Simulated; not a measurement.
# Ba2Ag3Ge4Cl2, r2SCAN: a self-consistent calculation at fixed positions

Program: an electronic-structure code (development build), plane waves with its own PAW datasets. The cell is a known structure type with other elements put in, at an estimated volume. It was generated, and needn't be a real material.

## Input

Lengths are in Å, energies in eV and positions fractional. Keys for the starting density, mixing and convergence are left out.

```yaml
crystal:
  lattice:
    - [0.0, 6.072475, 0.0]
    - [6.072475, 0.0, 0.0]
    - [3.036238, 3.036238, -7.599124]
  atoms:
    - { symbol: Ba, position: [0.36, 0.36, 0.28] }
    - { symbol: Ba, position: [0.64, 0.64, 0.72] }
    - { symbol: Ag, position: [0.5, 0.0, 0.0] }
    - { symbol: Ag, position: [0.0, 0.5, 0.0] }
    - { symbol: Ag, position: [0.0, 0.0, 0.0] }
    - { symbol: Ge, position: [0.25, 0.25, 0.0] }
    - { symbol: Ge, position: [0.25, 0.75, 0.0] }
    - { symbol: Ge, position: [0.75, 0.75, 0.0] }
    - { symbol: Ge, position: [0.75, 0.25, 0.0] }
    - { symbol: Cl, position: [0.75, 0.25, 0.5] }
    - { symbol: Cl, position: [0.25, 0.75, 0.5] }
kpoints:
  mp_grid: { grid: [3, 3, 3], shift: [0.0, 0.0, 0.5] }
magnetization:
  spin_polarized: false
scf:
  occupations: { method: cold, width: 0.1239 }
  lower_state_search: "off"
hamiltonian:
  pseudopotentials: { kind: paw }
  xc: r2scan
basis:
  ecutwfc: 500
```

## Result

- Free energy: -54111.4345 eV per cell, -4919.2213 eV per atom (its zero depends on the PAW datasets)
- Energy extrapolated to zero smearing: -54111.4354 eV per cell
- Valence electrons: 147
- k-points at the start of the run: 6
- Spin: not polarised

Electrons near each atom are the smooth valence density's integral over a sphere (radii in Å: Ba 1.40, Ag 1.40, Ge 1.40, Cl 1.28). The spheres may overlap, only waves up to 11 Å⁻¹ are summed, and the values aren't ionic charges.

| Atom | Electrons |
|---|---|
| Ba 1 | 7.43 |
| Ba 2 | 7.43 |
| Ag 3 | 19.19 |
| Ag 4 | 19.19 |
| Ag 5 | 19.24 |
| Ge 6 | 14.10 |
| Ge 7 | 14.10 |
| Ge 8 | 14.10 |
| Ge 9 | 14.10 |
| Cl 10 | 6.18 |
| Cl 11 | 6.18 |

Long-wave Fourier components of the smooth valence density, as its integral over the cell times exp(-iG·r), in electrons:

| h k l | d, Å | Re | Im |
|---|---|---|---|
| 0 0 1 | 7.599 | 89.3 | 0.00 |
| 0 1 0 | 5.639 | 7.72 | 0.00 |
| 0 1 1 | 5.639 | 7.72 | 0.00 |
| 1 0 0 | 5.639 | 7.72 | 0.00 |
| 1 0 1 | 5.639 | 7.72 | 0.00 |
| 1 1 1 | 4.294 | -14.4 | 0.00 |
| 1 -1 0 | 4.294 | -14.4 | 0.00 |
| 0 1 2 | 3.890 | 23.3 | 0.00 |
| 0 1 -1 | 3.890 | 23.3 | 0.00 |
| 1 0 2 | 3.890 | 23.3 | 0.00 |
| 1 0 -1 | 3.890 | 23.3 | 0.00 |
| 0 0 2 | 3.800 | 87.1 | 0.00 |
| 1 1 0 | 3.738 | -6.79 | 0.00 |
| 1 1 2 | 3.738 | -6.79 | 0.00 |

This state isn't known to be the ground state.
